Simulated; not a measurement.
# K4Zr2, PBE: a self-consistent calculation at fixed positions

Program: an electronic-structure code (development build), plane waves with its own PAW datasets. The cell is a slab in vacuum. It was generated, and needn't be a real material.

## Input

Lengths are in Å, energies in eV and positions fractional. Keys for the starting density, mixing and convergence are left out.

```yaml
crystal:
  lattice:
    - [7.062454, 0.0, 0.0]
    - [-0.021547, 11.595773, 0.0]
    - [0.0, 0.0, 17.09150931]
  atoms:
    - { symbol: K, position: [0.744706, 0.419124, 0.50049679] }
    - { symbol: K, position: [0.249781, 0.082027, 0.49999533] }
    - { symbol: Zr, position: [0.758306, 0.08037, 0.49732296] }
    - { symbol: Zr, position: [0.248869, 0.418098, 0.49882656] }
    - { symbol: K, position: [0.992502, 0.752971, 0.49764922] }
    - { symbol: K, position: [0.510283, 0.750302, 0.50267704] }
kpoints:
  mp_grid: { grid: [3, 2, 1], shift: [0.5, 0.0, 0.0] }
magnetization:
  spin_polarized: false
scf:
  occupations: { method: fermi_dirac }
  lower_state_search: "off"
hamiltonian:
  pseudopotentials: { kind: paw }
  xc: pbe
efield:
  axis: 3
  dipole_correction: true
  amplitude: 0.05
basis:
  ecutwfc: 420
```

## Result

- Free energy: -14506.9346 eV per cell, -2417.8224 eV per atom (its zero depends on the PAW datasets)
- Energy extrapolated to zero smearing: -14506.4649 eV per cell
- Valence electrons: 60
- k-points at the start of the run: 4
- Spin: not polarised

Electrons near each atom are the smooth valence density's integral over a sphere (radii in Å: K 1.40, Zr 1.40). The spheres may overlap, only waves up to 11 Å⁻¹ are summed, and the values aren't ionic charges.

| Atom | Electrons |
|---|---|
| K 1 | 7.84 |
| K 2 | 7.84 |
| Zr 3 | 9.80 |
| Zr 4 | 9.80 |
| K 5 | 7.82 |
| K 6 | 7.82 |

Long-wave Fourier components of the smooth valence density, as its integral over the cell times exp(-iG·r), in electrons:

| h k l | d, Å | Re | Im |
|---|---|---|---|
| 0 0 1 | 17.091 | -58.4 | -0.27 |
| 0 1 0 | 11.596 | 0.20 | -2.54 |
| 0 1 1 | 9.596 | -0.33 | 2.31 |
| 0 1 -1 | 9.596 | -0.06 | 2.54 |
| 0 0 2 | 8.546 | 54.2 | 0.48 |
| 1 0 0 | 7.062 | 0.38 | 0.84 |
| 0 1 2 | 6.879 | 0.42 | -1.89 |
| 0 1 -2 | 6.879 | -0.07 | -2.32 |
| 1 0 1 | 6.527 | -0.30 | -1.07 |
| 1 0 -1 | 6.527 | -0.43 | -0.58 |
| 1 -1 0 | 6.037 | 1.69 | 4.27 |
| 1 1 0 | 6.027 | -0.22 | 3.95 |
| 0 2 0 | 5.798 | 3.10 | 0.35 |
| 0 0 3 | 5.697 | -48.6 | -0.60 |

This state isn't known to be the ground state.
